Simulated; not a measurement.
# Ni5Eu, a composed functional: a self-consistent calculation at fixed positions

Program: an electronic-structure code (development build), plane waves with its own PAW datasets. The cell matches entry 1525166 of the Crystallography Open Database, at 0.998 times its volume per atom.

## Input

Lengths are in Å, energies in eV and positions fractional. Keys for the starting density, mixing and convergence are left out.

```yaml
crystal:
  lattice:
    - [2.45851, 4.258259, 0.0]
    - [-2.45851, 4.258259, 0.0]
    - [0.0, 0.0, 3.928619]
  atoms:
    - { symbol: Ni, position: [0.3333, 0.3334, 0.0] }
    - { symbol: Ni, position: [0.6666, 0.6667, 0.0] }
    - { symbol: Eu, position: [0.0, 0.0, 0.0] }
    - { symbol: Ni, position: [0.5, 0.5, 0.5] }
    - { symbol: Ni, position: [0.5, 0.0, 0.5] }
    - { symbol: Ni, position: [0.0, 0.5, 0.5] }
kpoints:
  mp_grid: { grid: [3, 3, 3], shift: [0, 0, 0] }
magnetization:
  spin_polarized: false
scf:
  occupations: { method: gaussian, width: 0.0961 }
hamiltonian:
  pseudopotentials: { kind: paw }
  xc: { preset: r2scan0, exx: 0.118 }
basis:
  ecutwfc: 500
```

## Result

The hybrid ran on the mesh above. Its free energy and density were then corrected to a 4×4×5 mesh, by adding the change that an r2SCAN run showed between the two meshes.

- Free energy: -37991.0806 eV per cell, -6331.8468 eV per atom (its zero depends on the PAW datasets)
- Valence electrons: 107
- Spin: not polarised

Electrons near each atom are the smooth valence density's integral over a sphere (radii in Å: Ni 1.38, Eu 1.40). The spheres may overlap, only waves up to 11 Å⁻¹ are summed, and the values aren't ionic charges.

| Atom | Electrons |
|---|---|
| Ni 1 | 17.96 |
| Ni 2 | 17.96 |
| Eu 3 | 14.70 |
| Ni 4 | 17.95 |
| Ni 5 | 17.95 |
| Ni 6 | 17.95 |

Long-wave Fourier components of the smooth valence density, as its integral over the cell times exp(-iG·r), in electrons:

| h k l | d, Å | Re | Im |
|---|---|---|---|
| 0 1 0 | 4.258 | -18.9 | 0.00 |
| 1 0 0 | 4.258 | -18.9 | 0.00 |
| 1 1 0 | 4.258 | -18.9 | 0.00 |
| 0 0 1 | 3.929 | -3.44 | 0.00 |
| 0 1 1 | 2.888 | 9.16 | 0.00 |
| 0 1 -1 | 2.888 | 9.16 | 0.00 |
| 1 0 1 | 2.888 | 9.16 | 0.00 |
| 1 0 -1 | 2.888 | 9.16 | 0.00 |
| 1 1 1 | 2.888 | 9.18 | 0.00 |
| 1 1 -1 | 2.888 | 9.16 | 0.00 |
| 1 -1 0 | 2.458 | 19.8 | 0.02 |
| 1 2 0 | 2.458 | 19.8 | -0.01 |
| 2 1 0 | 2.458 | 19.8 | 0.01 |
| 0 2 0 | 2.129 | 28.4 | 0.01 |

This state isn't known to be the ground state.
